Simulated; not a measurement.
# Si2Mo10B4, a composed functional: a self-consistent calculation at fixed positions

Program: an electronic-structure code (development build), plane waves with its own PAW datasets. The cell is a slab in vacuum. It was generated, and needn't be a real material.

## Input

Lengths are in Å, energies in eV and positions fractional. Keys for the starting density, mixing and convergence are left out.

```yaml
crystal:
  lattice:
    - [5.987526, 0.0, 0.0]
    - [3.051912, -6.25874, 0.0]
    - [0.0, 0.0, 21.9211776]
  atoms:
    - { symbol: Si, position: [0.228336, 0.517935, 0.38775289] }
    - { symbol: Si, position: [0.650303, 0.746752, 0.50643909] }
    - { symbol: Mo, position: [0.802396, 0.74129, 0.39932132] }
    - { symbol: Mo, position: [0.236562, 0.858166, 0.4450197] }
    - { symbol: Mo, position: [0.329932, 0.081486, 0.56333109] }
    - { symbol: Mo, position: [0.878972, 0.968972, 0.51829173] }
    - { symbol: Mo, position: [0.620556, 0.429648, 0.45386977] }
    - { symbol: Mo, position: [0.080163, 0.517572, 0.49632907] }
    - { symbol: Mo, position: [0.808397, 0.752851, 0.61224711] }
    - { symbol: Mo, position: [0.358978, 0.651964, 0.57582477] }
    - { symbol: Mo, position: [0.822342, 0.366383, 0.5714523] }
    - { symbol: Mo, position: [0.458275, 0.135621, 0.44655073] }
    - { symbol: B, position: [0.850967, 0.064043, 0.416211] }
    - { symbol: B, position: [0.182704, 0.431728, 0.59836209] }
    - { symbol: B, position: [0.049473, 0.188608, 0.47563604] }
    - { symbol: B, position: [0.491837, 0.329175, 0.53256746] }
kpoints:
  mp_grid: { grid: [4, 3, 1], shift: [0.5, 0.0, 0.0] }
magnetization:
  spin_polarized: false
scf:
  occupations: { method: fermi_dirac, width: 0.0383 }
  lower_state_search: "off"
hamiltonian:
  pseudopotentials: { kind: paw }
  xc:
    exchange: { pbe: { weight: 1.0, kappa: 0.48, mu: 0.1773 } }
    correlation: pbesol
efield:
  axis: 3
  dipole_correction: true
  amplitude: -0.032
basis:
  ecutwfc: 420
```

## Result

- Free energy: -51155.6403 eV per cell, -3197.2275 eV per atom (its zero depends on the PAW datasets)
- Energy extrapolated to zero smearing: -51155.6042 eV per cell
- Valence electrons: 160
- k-points at the start of the run: 6
- Spin: not polarised

Electrons near each atom are the smooth valence density's integral over a sphere (radii in Å: Si 1.40, Mo 1.40, B 1.15). The spheres may overlap, only waves up to 11 Å⁻¹ are summed, and the values aren't ionic charges.

| Atom | Electrons |
|---|---|
| Si 1 | 3.53 |
| Si 2 | 4.25 |
| Mo 3 | 12.63 |
| Mo 4 | 12.87 |
| Mo 5 | 12.61 |
| Mo 6 | 12.91 |
| Mo 7 | 12.87 |
| Mo 8 | 12.98 |
| Mo 9 | 12.51 |
| Mo 10 | 12.69 |
| Mo 11 | 12.74 |
| Mo 12 | 12.87 |
| B 13 | 2.80 |
| B 14 | 2.75 |
| B 15 | 2.93 |
| B 16 | 3.11 |

Long-wave Fourier components of the smooth valence density, as its integral over the cell times exp(-iG·r), in electrons:

| h k l | d, Å | Re | Im |
|---|---|---|---|
| 0 0 1 | 21.921 | -144 | 4.56 |
| 0 0 2 | 10.961 | 101 | -6.75 |
| 0 0 3 | 7.307 | -49.4 | 5.40 |
| 0 1 0 | 6.259 | -3.80 | 14.3 |
| 0 1 1 | 6.018 | 2.34 | -13.4 |
| 0 1 -1 | 6.018 | 2.81 | -6.41 |
| 0 0 4 | 5.480 | 5.03 | -0.99 |
| 0 1 2 | 5.435 | 0.08 | 5.14 |
| 0 1 -2 | 5.435 | 0.47 | -6.85 |
| 1 1 0 | 5.421 | -8.11 | 5.88 |
| 1 0 0 | 5.382 | 1.07 | 6.88 |
| 1 1 1 | 5.262 | 9.99 | -6.03 |
| 1 1 -1 | 5.262 | -0.14 | -3.66 |
| 1 0 1 | 5.227 | -0.82 | -2.16 |

This state isn't known to be the ground state.
